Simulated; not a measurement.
# Cu4La4Mg, r2SCAN: a self-consistent calculation at fixed positions

Program: an electronic-structure code (development build), plane waves with its own PAW datasets. The cell is a crystal's, with a point defect. It was generated, and needn't be a real material.

## Input

Lengths are in Å, energies in eV and positions fractional. Keys for the starting density, mixing and convergence are left out.

```yaml
crystal:
  lattice:
    - [8.13979, -0.002172, -0.01695]
    - [-0.002172, 8.097298, 0.000933]
    - [-0.008481, 0.000467, 4.043111]
  atoms:
    - { symbol: Cu, position: [0.392359, 0.87863, 0.985369] }
    - { symbol: Cu, position: [0.118039, 0.377864, 0.997263] }
    - { symbol: Cu, position: [0.62014, 0.107295, 0.983081] }
    - { symbol: Cu, position: [0.88194, 0.607592, 0.011924] }
    - { symbol: La, position: [0.172094, 0.672911, 0.504131] }
    - { symbol: La, position: [0.331038, 0.167711, 0.501248] }
    - { symbol: La, position: [0.82217, 0.334181, 0.506014] }
    - { symbol: La, position: [0.673714, 0.822162, 0.486815] }
    - { symbol: Mg, position: [0.4897, 0.506594, 0.003618] }
kpoints:
  mp_grid: { grid: [3, 3, 5], shift: [0.0, 0.5, 0.5] }
magnetization:
  spin_polarized: false
scf:
  occupations: { method: gaussian, width: 0.2038 }
  lower_state_search: "off"
hamiltonian:
  pseudopotentials: { kind: paw }
  xc: r2scan
basis:
  ecutwfc: 500
```

## Result

- Free energy: -53510.3340 eV per cell, -5945.5927 eV per atom (its zero depends on the PAW datasets)
- Energy extrapolated to zero smearing: -53510.2509 eV per cell
- Valence electrons: 130
- k-points at the start of the run: 23
- Spin: not polarised

Electrons near each atom are the smooth valence density's integral over a sphere (radii in Å: Cu 1.40, La 1.40, Mg 1.40). The spheres may overlap, only waves up to 11 Å⁻¹ are summed, and the values aren't ionic charges.

| Atom | Electrons |
|---|---|
| Cu 1 | 18.46 |
| Cu 2 | 18.40 |
| Cu 3 | 18.43 |
| Cu 4 | 18.44 |
| La 5 | 8.16 |
| La 6 | 8.15 |
| La 7 | 8.16 |
| La 8 | 8.17 |
| Mg 9 | 8.80 |

Long-wave Fourier components of the smooth valence density, as its integral over the cell times exp(-iG·r), in electrons:

| h k l | d, Å | Re | Im |
|---|---|---|---|
| 1 0 0 | 8.140 | -10.4 | 0.77 |
| 0 1 0 | 8.097 | -9.68 | 0.83 |
| 1 -1 0 | 5.742 | -37.0 | 3.00 |
| 1 1 0 | 5.739 | -38.1 | -1.75 |
| 2 0 0 | 4.070 | 1.84 | 0.63 |
| 0 2 0 | 4.049 | 3.57 | -0.06 |
| 0 0 1 | 4.043 | 49.4 | 2.05 |
| 2 -1 0 | 3.637 | 20.2 | -4.69 |
| 2 1 0 | 3.636 | -32.2 | -0.99 |
| 1 0 -1 | 3.627 | -8.79 | 2.76 |
| 1 -2 0 | 3.626 | -33.5 | 3.08 |
| 1 2 0 | 3.624 | 18.6 | 3.22 |
| 0 1 1 | 3.618 | -5.79 | 2.95 |
| 0 1 -1 | 3.617 | -8.71 | -2.92 |

This state isn't known to be the ground state.
